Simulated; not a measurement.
# SiCs2F6, PBE: a self-consistent calculation at fixed positions

Program: an electronic-structure code (development build), plane waves with its own PAW datasets. The cell is strained, with displaced atoms. It was generated, and needn't be a real material.

## Input

Lengths are in Å, energies in eV and positions fractional. Keys for the starting density, mixing and convergence are left out.

```yaml
crystal:
  lattice:
    - [0.038059, 4.608344, 4.611919]
    - [4.547053, 0.05376, 4.596218]
    - [4.556046, 4.601636, 0.044767]
  atoms:
    - { symbol: Si, position: [0.011167, 0.965605, 0.027274] }
    - { symbol: Cs, position: [0.262621, 0.237044, 0.247314] }
    - { symbol: Cs, position: [0.75172, 0.761031, 0.741485] }
    - { symbol: F, position: [0.810714, 0.218255, 0.162229] }
    - { symbol: F, position: [0.212556, 0.744672, 0.243192] }
    - { symbol: F, position: [0.204768, 0.780498, 0.786172] }
    - { symbol: F, position: [0.774194, 0.276631, 0.79323] }
    - { symbol: F, position: [0.211354, 0.187251, 0.777279] }
    - { symbol: F, position: [0.785627, 0.804595, 0.185786] }
kpoints:
  mp_grid: { grid: [4, 4, 4], shift: [0.0, 0.5, 0.0] }
magnetization:
  spin_polarized: false
scf:
  occupations: { method: fermi_dirac }
  lower_state_search: "off"
hamiltonian:
  pseudopotentials: { kind: paw }
  xc: pbe
basis:
  ecutwfc: 420
```

## Result

- Free energy: -16836.2767 eV per cell, -1870.6974 eV per atom (its zero depends on the PAW datasets)
- Energy extrapolated to zero smearing: -16836.2767 eV per cell
- Valence electrons: 64
- k-points at the start of the run: 32
- Spin: not polarised

Electrons near each atom are the smooth valence density's integral over a sphere (radii in Å: Si 1.40, Cs 1.40, F 0.96). The spheres may overlap, only waves up to 11 Å⁻¹ are summed, and the values aren't ionic charges.

| Atom | Electrons |
|---|---|
| Si 1 | 4.30 |
| Cs 2 | 6.69 |
| Cs 3 | 6.69 |
| F 4 | 6.71 |
| F 5 | 6.66 |
| F 6 | 6.65 |
| F 7 | 6.65 |
| F 8 | 6.66 |
| F 9 | 6.70 |

Long-wave Fourier components of the smooth valence density, as its integral over the cell times exp(-iG·r), in electrons:

| h k l | d, Å | Re | Im |
|---|---|---|---|
| 1 1 1 | 5.322 | 14.9 | 0.23 |
| 1 0 0 | 5.263 | 11.6 | -0.14 |
| 0 0 1 | 5.254 | 12.6 | 0.85 |
| 0 1 0 | 5.240 | 8.96 | 0.51 |
| 1 1 0 | 4.581 | 5.51 | -0.60 |
| 1 0 1 | 4.578 | 4.34 | 3.57 |
| 0 1 1 | 4.532 | 5.47 | -2.57 |
| 2 1 1 | 3.260 | 0.60 | -0.30 |
| 1 1 2 | 3.237 | 1.02 | 2.90 |
| 1 2 1 | 3.232 | -1.51 | -4.66 |
| 0 1 -1 | 3.217 | -1.62 | -1.33 |
| 1 0 -1 | 3.212 | 0.89 | 4.13 |
| 1 -1 0 | 3.204 | -2.16 | -1.50 |
| 2 1 2 | 2.777 | -1.28 | 2.86 |

This state isn't known to be the ground state.
